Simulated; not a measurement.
# PtK2Br6, r2SCAN: a self-consistent calculation at fixed positions

Program: an electronic-structure code (development build), plane waves with its own PAW datasets. The cell matches entry 5910135 of the Crystallography Open Database, at 1.027 times its volume per atom.

## Input

Lengths are in Å, energies in eV and positions fractional. Keys for the starting density, mixing and convergence are left out.

```yaml
crystal:
  lattice:
    - [0.0, 5.221082, 5.221082]
    - [5.221082, 0.0, 5.221082]
    - [5.221082, 5.221082, 0.0]
  atoms:
    - { symbol: Pt, position: [0.0, 0.0, 0.0] }
    - { symbol: K, position: [0.25, 0.25, 0.25] }
    - { symbol: K, position: [0.75, 0.75, 0.75] }
    - { symbol: Br, position: [0.76, 0.24, 0.24] }
    - { symbol: Br, position: [0.24, 0.76, 0.24] }
    - { symbol: Br, position: [0.24, 0.76, 0.76] }
    - { symbol: Br, position: [0.76, 0.24, 0.76] }
    - { symbol: Br, position: [0.24, 0.24, 0.76] }
    - { symbol: Br, position: [0.76, 0.76, 0.24] }
kpoints:
  mp_grid: { grid: [3, 3, 3], shift: [0.0, 0.0, 0.0] }
magnetization:
  spin_polarized: false
scf:
  occupations: { method: fermi_dirac, width: 0.023 }
  lower_state_search: "off"
hamiltonian:
  pseudopotentials: { kind: paw }
  xc: r2scan
basis:
  ecutwfc: 500
```

## Result

- Free energy: -32389.2923 eV per cell, -3598.8103 eV per atom (its zero depends on the PAW datasets)
- Energy extrapolated to zero smearing: -32389.2923 eV per cell
- Valence electrons: 78
- k-points at the start of the run: 4
- Spin: not polarised

Electrons near each atom are the smooth valence density's integral over a sphere (radii in Å: Pt 1.40, K 1.40, Br 1.40). The spheres may overlap, only waves up to 11 Å⁻¹ are summed, and the values aren't ionic charges.

| Atom | Electrons |
|---|---|
| Pt 1 | 16.95 |
| K 2 | 7.78 |
| K 3 | 7.78 |
| Br 4 | 6.09 |
| Br 5 | 6.09 |
| Br 6 | 6.09 |
| Br 7 | 6.09 |
| Br 8 | 6.09 |
| Br 9 | 6.09 |

Long-wave Fourier components of the smooth valence density, as its integral over the cell times exp(-iG·r), in electrons:

| h k l | d, Å | Re | Im |
|---|---|---|---|
| 0 1 0 | 6.029 | 17.7 | 0.00 |
| 1 0 0 | 6.029 | 17.7 | 0.00 |
| 1 1 1 | 6.029 | 17.7 | 0.00 |
| 0 0 1 | 6.029 | 17.7 | 0.00 |
| 0 1 1 | 5.221 | 11.3 | 0.00 |
| 1 0 1 | 5.221 | 11.3 | 0.00 |
| 1 1 0 | 5.221 | 11.3 | 0.00 |
| 1 -1 0 | 3.692 | 16.4 | 0.00 |
| 1 2 1 | 3.692 | 16.4 | 0.00 |
| 2 1 1 | 3.692 | 16.4 | 0.00 |
| 0 1 -1 | 3.692 | 16.4 | 0.00 |
| 1 0 -1 | 3.692 | 16.4 | 0.00 |
| 1 1 2 | 3.692 | 16.4 | 0.00 |
| 0 2 1 | 3.148 | 10.8 | 0.00 |

This state isn't known to be the ground state.
